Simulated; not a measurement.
# Nb5Sr2O9, PBE: a self-consistent calculation at fixed positions

Program: an electronic-structure code (development build), plane waves with its own PAW datasets. The cell is disordered. It was generated, and needn't be a real material.

## Input

Lengths are in Å, energies in eV and positions fractional. Keys for the starting density, mixing and convergence are left out.

```yaml
crystal:
  lattice:
    - [5.287238, 0.213503, 0.470161]
    - [-0.324731, 6.40895, -0.221799]
    - [0.410339, -0.187792, 6.592044]
  atoms:
    - { symbol: Nb, position: [0.734308, 0.681731, 0.55218] }
    - { symbol: Nb, position: [0.241266, 0.998864, 0.990156] }
    - { symbol: Nb, position: [0.199509, 0.854061, 0.387523] }
    - { symbol: Nb, position: [0.895485, 0.711494, 0.940674] }
    - { symbol: Nb, position: [0.553425, 0.169585, 0.466938] }
    - { symbol: Sr, position: [0.507512, 0.499048, 0.189955] }
    - { symbol: Sr, position: [0.856012, 0.271242, 0.802788] }
    - { symbol: O, position: [0.231232, 0.754579, 0.705531] }
    - { symbol: O, position: [0.63982, 0.947361, 0.864797] }
    - { symbol: O, position: [0.848531, 0.051619, 0.165865] }
    - { symbol: O, position: [0.16762, 0.26416, 0.206554] }
    - { symbol: O, position: [0.661313, 0.866335, 0.277446] }
    - { symbol: O, position: [0.203969, 0.057305, 0.668232] }
    - { symbol: O, position: [0.460378, 0.925927, 0.683357] }
    - { symbol: O, position: [0.567178, 0.120584, 0.125911] }
    - { symbol: O, position: [0.296277, 0.50911, 0.745927] }
kpoints:
  mp_grid: { grid: [4, 3, 3], shift: [0.0, 0.5, 0.0] }
magnetization:
  spin_polarized: false
scf:
  occupations: { method: fermi_dirac }
  lower_state_search: "off"
hamiltonian:
  pseudopotentials: { kind: paw }
  xc: pbe
basis:
  ecutwfc: 420
```

## Result

- Free energy: -34929.9491 eV per cell, -2183.1218 eV per atom (its zero depends on the PAW datasets)
- Energy extrapolated to zero smearing: -34929.7258 eV per cell
- Valence electrons: 139
- k-points at the start of the run: 19
- Spin: not polarised

Electrons near each atom are the smooth valence density's integral over a sphere (radii in Å: Nb 1.40, Sr 1.40, O 0.95). The spheres may overlap, only waves up to 11 Å⁻¹ are summed, and the values aren't ionic charges.

| Atom | Electrons |
|---|---|
| Nb 1 | 11.28 |
| Nb 2 | 11.60 |
| Nb 3 | 11.35 |
| Nb 4 | 11.48 |
| Nb 5 | 11.30 |
| Sr 6 | 8.38 |
| Sr 7 | 8.30 |
| O 8 | 5.65 |
| O 9 | 5.69 |
| O 10 | 5.58 |
| O 11 | 5.51 |
| O 12 | 5.62 |
| O 13 | 5.74 |
| O 14 | 5.81 |
| O 15 | 5.66 |
| O 16 | 5.44 |

Long-wave Fourier components of the smooth valence density, as its integral over the cell times exp(-iG·r), in electrons:

| h k l | d, Å | Re | Im |
|---|---|---|---|
| 0 0 1 | 6.520 | 1.59 | 4.22 |
| 0 1 0 | 6.407 | 29.1 | 13.0 |
| 1 0 0 | 5.253 | -11.4 | -0.39 |
| 0 1 -1 | 4.725 | 11.9 | -1.56 |
| 0 1 1 | 4.429 | -6.02 | -8.63 |
| 1 0 1 | 4.424 | 14.8 | 8.30 |
| 1 -1 0 | 4.069 | -3.24 | -13.3 |
| 1 1 0 | 4.055 | -5.72 | -0.84 |
| 1 0 -1 | 3.823 | 7.23 | -4.20 |
| 1 -1 1 | 3.723 | 5.61 | -7.13 |
| 1 1 1 | 3.563 | 5.95 | -1.71 |
| 1 1 -1 | 3.335 | -9.47 | 6.09 |
| 0 0 2 | 3.260 | -6.22 | -3.45 |
| 1 -1 -1 | 3.233 | 3.56 | 14.6 |

This state isn't known to be the ground state.
